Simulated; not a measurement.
# Pr6Se8S, a composed functional: a self-consistent calculation at fixed positions

Program: an electronic-structure code (development build), plane waves with its own PAW datasets. The cell is a crystal's, with a point defect. It was generated, and needn't be a real material.

## Input

Lengths are in Å, energies in eV and positions fractional. Keys for the starting density, mixing and convergence are left out.

```yaml
crystal:
  lattice:
    - [-4.606569, 4.57008, 4.587619]
    - [4.582201, -4.513867, 4.507039]
    - [4.617312, 4.52461, -4.531406]
  atoms:
    - { symbol: Pr, position: [0.244941, 0.621576, 0.370984] }
    - { symbol: Pr, position: [0.382864, 0.260796, 0.625111] }
    - { symbol: Pr, position: [0.743497, 0.866629, 0.112174] }
    - { symbol: Pr, position: [0.134621, 0.750516, 0.874394] }
    - { symbol: Pr, position: [0.624293, 0.374384, 0.24106] }
    - { symbol: Pr, position: [0.868576, 0.119152, 0.750678] }
    - { symbol: Se, position: [0.17761, 0.165056, 0.166863] }
    - { symbol: Se, position: [0.824456, 0.504959, 0.006108] }
    - { symbol: Se, position: [0.502298, 0.986667, 0.332554] }
    - { symbol: Se, position: [0.988676, 0.836569, 0.50571] }
    - { symbol: Se, position: [0.341654, 0.506301, 0.008103] }
    - { symbol: Se, position: [0.658055, 0.661004, 0.662954] }
    - { symbol: Se, position: [0.999607, 0.331131, 0.503371] }
    - { symbol: Se, position: [0.494756, 0.985595, 0.825421] }
    - { symbol: S, position: [0.456092, 0.628046, 0.717913] }
kpoints:
  mp_grid: { grid: [3, 3, 3], shift: [0.0, 0.0, 0.5] }
magnetization:
  spin_polarized: false
scf:
  occupations: { method: gaussian, width: 0.0342 }
hamiltonian:
  pseudopotentials: { kind: paw }
  xc: { exchange: r2scan, correlation: pbe }
total_charge: 1
basis:
  ecutwfc: 500
```

## Result

- Free energy: -86442.1990 eV per cell, -5762.8133 eV per atom (its zero depends on the PAW datasets)
- Energy extrapolated to zero smearing: -86442.1891 eV per cell
- Valence electrons: 211
- k-points at the start of the run: 14
- Spin: not polarised

Electrons near each atom are the smooth valence density's integral over a sphere (radii in Å: Pr 1.40, Se 1.40, S 1.32). The spheres may overlap, only waves up to 11 Å⁻¹ are summed, and the values aren't ionic charges.

| Atom | Electrons |
|---|---|
| Pr 1 | 10.37 |
| Pr 2 | 10.40 |
| Pr 3 | 10.37 |
| Pr 4 | 10.30 |
| Pr 5 | 10.29 |
| Pr 6 | 10.29 |
| Se 7 | 15.08 |
| Se 8 | 15.10 |
| Se 9 | 15.09 |
| Se 10 | 15.09 |
| Se 11 | 15.12 |
| Se 12 | 15.97 |
| Se 13 | 15.08 |
| Se 14 | 15.18 |
| S 15 | 6.65 |

Long-wave Fourier components of the smooth valence density, as its integral over the cell times exp(-iG·r), in electrons:

| h k l | d, Å | Re | Im |
|---|---|---|---|
| 1 0 -1 | 6.485 | -1.70 | 4.29 |
| 0 0 1 | 6.475 | -0.53 | 4.93 |
| 1 0 0 | 6.471 | -9.04 | -0.59 |
| 1 -1 0 | 6.460 | 4.64 | 6.40 |
| 0 1 0 | 6.450 | -4.38 | 7.14 |
| 0 1 -1 | 6.391 | 4.08 | 2.37 |
| 1 -1 -1 | 4.600 | 4.65 | -4.64 |
| 1 -1 1 | 4.547 | -4.66 | -1.27 |
| 1 1 -1 | 4.547 | -1.35 | -7.16 |
| 2 -1 -1 | 3.753 | 20.4 | 0.50 |
| 0 1 1 | 3.745 | -25.1 | -0.91 |
| 1 0 -2 | 3.743 | 26.2 | 2.79 |
| 2 0 -1 | 3.740 | -25.0 | -6.07 |
| 2 -1 0 | 3.736 | 21.5 | -4.93 |

This state isn't known to be the ground state.
